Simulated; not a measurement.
# MoCaO3, PBE: a self-consistent calculation at fixed positions

Program: an electronic-structure code (development build), plane waves with its own PAW datasets. The cell is a known structure type with other elements put in, then strained and with its atoms displaced. It was generated, and needn't be a real material.

## Input

Lengths are in Å, energies in eV and positions fractional. Keys for the starting density, mixing and convergence are left out.

```yaml
crystal:
  lattice:
    - [3.991424, -0.002907, 0.000165]
    - [-0.002907, 3.994607, 0.000577]
    - [0.000165, 0.000577, 3.998926]
  atoms:
    - { symbol: Mo, position: [0.437457, 0.484546, 0.529831] }
    - { symbol: Ca, position: [0.960282, 0.00212, 0.97622] }
    - { symbol: O, position: [0.473678, 0.487728, 0.035236] }
    - { symbol: O, position: [0.007476, 0.515833, 0.497972] }
    - { symbol: O, position: [0.524057, 0.99085, 0.499515] }
kpoints:
  mp_grid: { grid: [5, 5, 5], shift: [0.0, 0.5, 0.5] }
magnetization:
  spin_polarized: false
scf:
  occupations: { method: fermi_dirac }
  lower_state_search: "off"
hamiltonian:
  pseudopotentials: { kind: paw }
  xc: pbe
basis:
  ecutwfc: 420
```

## Result

- Free energy: -8478.1682 eV per cell, -1695.6336 eV per atom (its zero depends on the PAW datasets)
- Energy extrapolated to zero smearing: -8478.1139 eV per cell
- Valence electrons: 42
- k-points at the start of the run: 63
- Spin: not polarised

Electrons near each atom are the smooth valence density's integral over a sphere (radii in Å: Mo 1.40, Ca 1.40, O 0.95). The spheres may overlap, only waves up to 11 Å⁻¹ are summed, and the values aren't ionic charges.

| Atom | Electrons |
|---|---|
| Mo 1 | 13.69 |
| Ca 2 | 8.33 |
| O 3 | 5.72 |
| O 4 | 5.84 |
| O 5 | 5.71 |

Long-wave Fourier components of the smooth valence density, as the integral over the cell of the density times exp(-iG·r), in electrons:

| h k l | d, Å | Re | Im |
|---|---|---|---|
| 0 0 1 | 3.999 | -7.97 | 1.62 |
| 0 1 0 | 3.995 | -7.86 | -0.62 |
| 1 0 0 | 3.991 | -7.43 | -2.31 |
| 0 1 1 | 2.826 | 8.08 | 0.06 |
| 0 1 -1 | 2.826 | 7.93 | -0.85 |
| 1 -1 0 | 2.825 | 7.75 | 4.57 |
| 1 0 1 | 2.825 | 7.56 | 3.31 |
| 1 0 -1 | 2.825 | 7.20 | 2.44 |
| 1 1 0 | 2.821 | 7.06 | 6.73 |
| 1 -1 -1 | 2.308 | 9.96 | -1.65 |
| 1 -1 1 | 2.308 | 9.14 | 0.13 |
| 1 1 1 | 2.306 | 9.48 | -0.80 |
| 1 1 -1 | 2.305 | 10.4 | -2.44 |
| 0 0 2 | 2.000 | 16.2 | -1.75 |

This state isn't known to be the ground state.
